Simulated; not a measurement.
# F6B2Cu6, r2SCAN: a self-consistent calculation at fixed positions

Program: an electronic-structure code (development build), plane waves with its own PAW datasets. The cell is a known structure type with other elements put in, at an estimated volume. It was generated, and needn't be a real material.

## Input

Lengths are in Å, energies in eV and positions fractional. Keys for the starting density, mixing and convergence are left out.

```yaml
crystal:
  lattice:
    - [7.938773, 0.0, 0.0]
    - [-3.969387, 6.875183, 0.0]
    - [0.0, 0.0, 3.231145]
  atoms:
    - { symbol: F, position: [0.5695, 0.1593, 0.25] }
    - { symbol: F, position: [0.4102, 0.5695, 0.75] }
    - { symbol: F, position: [0.8407, 0.4102, 0.25] }
    - { symbol: F, position: [0.4305, 0.8407, 0.75] }
    - { symbol: F, position: [0.5898, 0.4305, 0.25] }
    - { symbol: F, position: [0.1593, 0.5898, 0.75] }
    - { symbol: B, position: [0.6667, 0.3333, 0.25] }
    - { symbol: B, position: [0.3334, 0.6667, 0.75] }
    - { symbol: Cu, position: [0.2963, 0.3551, 0.25] }
    - { symbol: Cu, position: [0.9412, 0.2963, 0.75] }
    - { symbol: Cu, position: [0.6449, 0.9412, 0.25] }
    - { symbol: Cu, position: [0.7037, 0.6449, 0.75] }
    - { symbol: Cu, position: [0.0588, 0.7037, 0.25] }
    - { symbol: Cu, position: [0.3551, 0.0588, 0.75] }
kpoints:
  mp_grid: { grid: [3, 3, 6], shift: [0.0, 0.0, 0.5] }
magnetization:
  spin_polarized: false
scf:
  occupations: { method: fermi_dirac }
  lower_state_search: "off"
hamiltonian:
  pseudopotentials: { kind: paw }
  xc: r2scan
basis:
  ecutwfc: 500
```

## Result

- Free energy: -44941.7102 eV per cell, -3210.1222 eV per atom (its zero depends on the PAW datasets)
- Energy extrapolated to zero smearing: -44941.6612 eV per cell
- Valence electrons: 162
- k-points at the start of the run: 15
- Spin: not polarised

Electrons near each atom are the smooth valence density's integral over a sphere (radii in Å: F 0.96, B 1.15, Cu 1.40). The spheres may overlap, only waves up to 11 Å⁻¹ are summed, and the values aren't ionic charges.

| Atom | Electrons |
|---|---|
| F 1 | 7.07 |
| F 2 | 7.07 |
| F 3 | 7.07 |
| F 4 | 7.07 |
| F 5 | 7.07 |
| F 6 | 7.07 |
| B 7 | 8.89 |
| B 8 | 8.89 |
| Cu 9 | 18.29 |
| Cu 10 | 18.30 |
| Cu 11 | 18.30 |
| Cu 12 | 18.29 |
| Cu 13 | 18.30 |
| Cu 14 | 18.30 |

Long-wave Fourier components of the smooth valence density, as its integral over the cell times exp(-iG·r), in electrons:

| h k l | d, Å | Re | Im |
|---|---|---|---|
| 0 1 0 | 6.875 | -17.0 | 0.00 |
| 1 -1 0 | 6.875 | -17.0 | 0.00 |
| 1 0 0 | 6.875 | -17.0 | 0.00 |
| 1 -2 0 | 3.969 | -30.4 | 0.00 |
| 1 1 0 | 3.969 | -30.4 | 0.00 |
| 2 -1 0 | 3.969 | -30.4 | 0.00 |
| 0 2 0 | 3.438 | -4.90 | 0.00 |
| 2 -2 0 | 3.438 | -4.90 | 0.00 |
| 2 0 0 | 3.438 | -4.90 | 0.00 |
| 0 1 1 | 2.924 | -5.69 | 0.00 |
| 0 1 -1 | 2.924 | 5.69 | 0.00 |
| 1 -1 1 | 2.924 | -5.69 | 0.00 |
| 1 -1 -1 | 2.924 | 5.69 | 0.00 |
| 1 0 1 | 2.924 | 5.69 | 0.00 |

This state isn't known to be the ground state.
